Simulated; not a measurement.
# Cu2K2O6, r2SCAN +U: a self-consistent calculation at fixed positions

Program: an electronic-structure code (development build), plane waves with its own PAW datasets. The cell is a known structure type with other elements put in, at an estimated volume. It was generated, and needn't be a real material.

## Input

Lengths are in Å, energies in eV and positions fractional. Keys for the starting density, mixing and convergence are left out.

```yaml
crystal:
  lattice:
    - [-5.68448064, 0.0, 5.70742891]
    - [0.0, -3.96227323, 0.0]
    - [2.84224032, 0.0, 2.85371445]
  atoms:
    - { symbol: Cu, position: [0.0, 0.0, 0.0] }
    - { symbol: Cu, position: [0.5, 0.0, 0.0] }
    - { symbol: K, position: [0.2585, 0.5, 0.517] }
    - { symbol: K, position: [0.7585, 0.5, 0.517] }
    - { symbol: O, position: [0.0105, 0.5, 0.021] }
    - { symbol: O, position: [0.5105, 0.5, 0.021] }
    - { symbol: O, position: [0.0155, 0.0, 0.539] }
    - { symbol: O, position: [0.5155, 0.0, 0.539] }
    - { symbol: O, position: [0.2695, 0.0, 0.031] }
    - { symbol: O, position: [0.7695, 0.0, 0.031] }
kpoints:
  mp_grid: { grid: [3, 5, 5], shift: [0.0, 0.0, 0.0] }
magnetization:
  spin_polarized: true
scf:
  occupations: { method: gaussian, width: 0.0655 }
hamiltonian:
  pseudopotentials: { kind: paw }
  xc: r2scan
  hubbard:
    projectors: all-electron-ortho-atomic
    sites: [{ species: Cu, l: d, u_eff: 1.67 }]
basis:
  ecutwfc: 500
```

## Result

- Free energy: -19746.1643 eV per cell, -1974.6164 eV per atom (its zero depends on the PAW datasets)
- Energy extrapolated to zero smearing: -19746.1601 eV per cell
- Valence electrons: 92
- k-points at the start of the run: 38 (the crystal's symmetry wasn't imposed)
- Spin: collinear
- Total spin moment of the cell: about 6.1 μB

Electrons near each atom are the smooth valence density's integral over a sphere (radii in Å: Cu 1.40, K 1.40, O 0.95). The spheres may overlap, only waves up to 11 Å⁻¹ are summed, and the values aren't ionic charges. The spin moments are the program's own, from other spheres that don't overlap.

| Atom | Electrons | Spin moment, μB |
|---|---|---|
| Cu 1 | 19.17 | 0.56 |
| Cu 2 | 19.17 | 0.55 |
| K 3 | 7.86 | 0.00 |
| K 4 | 7.86 | 0.00 |
| O 5 | 5.47 | 0.71 |
| O 6 | 5.47 | 0.73 |
| O 7 | 5.47 | 0.72 |
| O 8 | 5.47 | 0.69 |
| O 9 | 5.43 | 0.81 |
| O 10 | 5.43 | 0.83 |

Long-wave Fourier components of the smooth valence density, as its integral over the cell times exp(-iG·r), in electrons:

| h k l | d, Å | Re | Im |
|---|---|---|---|
| 2 0 0 | 4.028 | 29.6 | 0.50 |
| 0 0 1 | 4.028 | 29.5 | 0.52 |
| 0 1 0 | 3.962 | 29.3 | 0.00 |
| 1 0 1 | 3.608 | -0.02 | -0.10 |
| 1 0 -1 | 3.597 | 0.02 | -0.10 |
| 1 1 0 | 3.555 | 0.00 | 0.10 |
| 1 -1 0 | 3.555 | 0.00 | 0.10 |
| 2 0 1 | 2.854 | 30.4 | 3.01 |
| 2 0 -1 | 2.842 | 29.2 | 0.00 |
| 2 1 0 | 2.825 | 29.2 | 0.53 |
| 2 -1 0 | 2.825 | 29.2 | 0.53 |
| 0 1 1 | 2.825 | 28.9 | 0.57 |
| 0 1 -1 | 2.825 | 28.9 | -0.57 |
| 2 1 1 | 2.316 | -1.77 | 9.51 |

This state isn't known to be the ground state.
